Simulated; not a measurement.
# Sr2Cu6P5, PBE: a self-consistent calculation at fixed positions

Program: an electronic-structure code (development build), plane waves with its own PAW datasets. The cell is strained, with displaced atoms. It was generated, and needn't be a real material.

## Input

Lengths are in Å, energies in eV and positions fractional. Keys for the starting density, mixing and convergence are left out.

```yaml
crystal:
  lattice:
    - [-0.003682, 4.151128, 0.112465]
    - [4.176906, -0.003682, 0.063965]
    - [1.895086, 1.736977, -12.533045]
  atoms:
    - { symbol: Sr, position: [0.318826, 0.413043, 0.276513] }
    - { symbol: Sr, position: [0.696254, 0.659302, 0.697984] }
    - { symbol: Cu, position: [0.978384, 0.530749, 0.888745] }
    - { symbol: Cu, position: [0.586954, 0.970687, 0.910098] }
    - { symbol: Cu, position: [0.907289, 0.432808, 0.111273] }
    - { symbol: Cu, position: [0.476563, 0.902, 0.103378] }
    - { symbol: Cu, position: [0.682562, 0.228991, 0.504209] }
    - { symbol: Cu, position: [0.140073, 0.787425, 0.508299] }
    - { symbol: P, position: [0.456776, 0.560121, 0.004686] }
    - { symbol: P, position: [0.064525, 0.092783, 0.795675] }
    - { symbol: P, position: [0.891162, 0.838162, 0.230228] }
    - { symbol: P, position: [0.238474, 0.19918, 0.59436] }
    - { symbol: P, position: [0.76147, 0.803187, 0.419519] }
kpoints:
  mp_grid: { grid: [4, 4, 2], shift: [0.0, 0.5, 0.0] }
magnetization:
  spin_polarized: false
scf:
  occupations: { method: fermi_dirac }
  lower_state_search: "off"
hamiltonian:
  pseudopotentials: { kind: paw }
  xc: pbe
basis:
  ecutwfc: 420
```

## Result

- Free energy: -50620.0162 eV per cell, -3893.8474 eV per atom (its zero depends on the PAW datasets)
- Energy extrapolated to zero smearing: -50619.9521 eV per cell
- Valence electrons: 159
- k-points at the start of the run: 16
- Spin: not polarised

Electrons near each atom are the smooth valence density's integral over a sphere (radii in Å: Sr 1.40, Cu 1.40, P 1.39). The spheres may overlap, only waves up to 11 Å⁻¹ are summed, and the values aren't ionic charges.

| Atom | Electrons |
|---|---|
| Sr 1 | 8.24 |
| Sr 2 | 8.17 |
| Cu 3 | 18.67 |
| Cu 4 | 18.97 |
| Cu 5 | 18.57 |
| Cu 6 | 18.88 |
| Cu 7 | 19.01 |
| Cu 8 | 19.03 |
| P 9 | 5.25 |
| P 10 | 4.59 |
| P 11 | 4.69 |
| P 12 | 4.88 |
| P 13 | 4.98 |

Long-wave Fourier components of the smooth valence density, as its integral over the cell times exp(-iG·r), in electrons:

| h k l | d, Å | Re | Im |
|---|---|---|---|
| 0 0 1 | 12.603 | 15.9 | -0.15 |
| 0 0 2 | 6.301 | 40.1 | -5.48 |
| 0 0 3 | 4.201 | -48.6 | 7.52 |
| 0 1 0 | 4.140 | -1.29 | 12.6 |
| 1 0 0 | 4.127 | 1.26 | 19.7 |
| 0 1 1 | 4.099 | -10.8 | 10.5 |
| 1 0 1 | 4.057 | -13.2 | 14.8 |
| 1 0 -1 | 3.800 | 0.22 | 4.19 |
| 0 1 -1 | 3.786 | -2.64 | 4.22 |
| 0 1 2 | 3.694 | 11.7 | 3.38 |
| 1 0 2 | 3.642 | -6.15 | 12.4 |
| 1 0 -2 | 3.291 | -1.18 | 0.95 |
| 0 1 -2 | 3.265 | 14.0 | 0.95 |
| 0 1 3 | 3.168 | -2.52 | 2.00 |

This state isn't known to be the ground state.
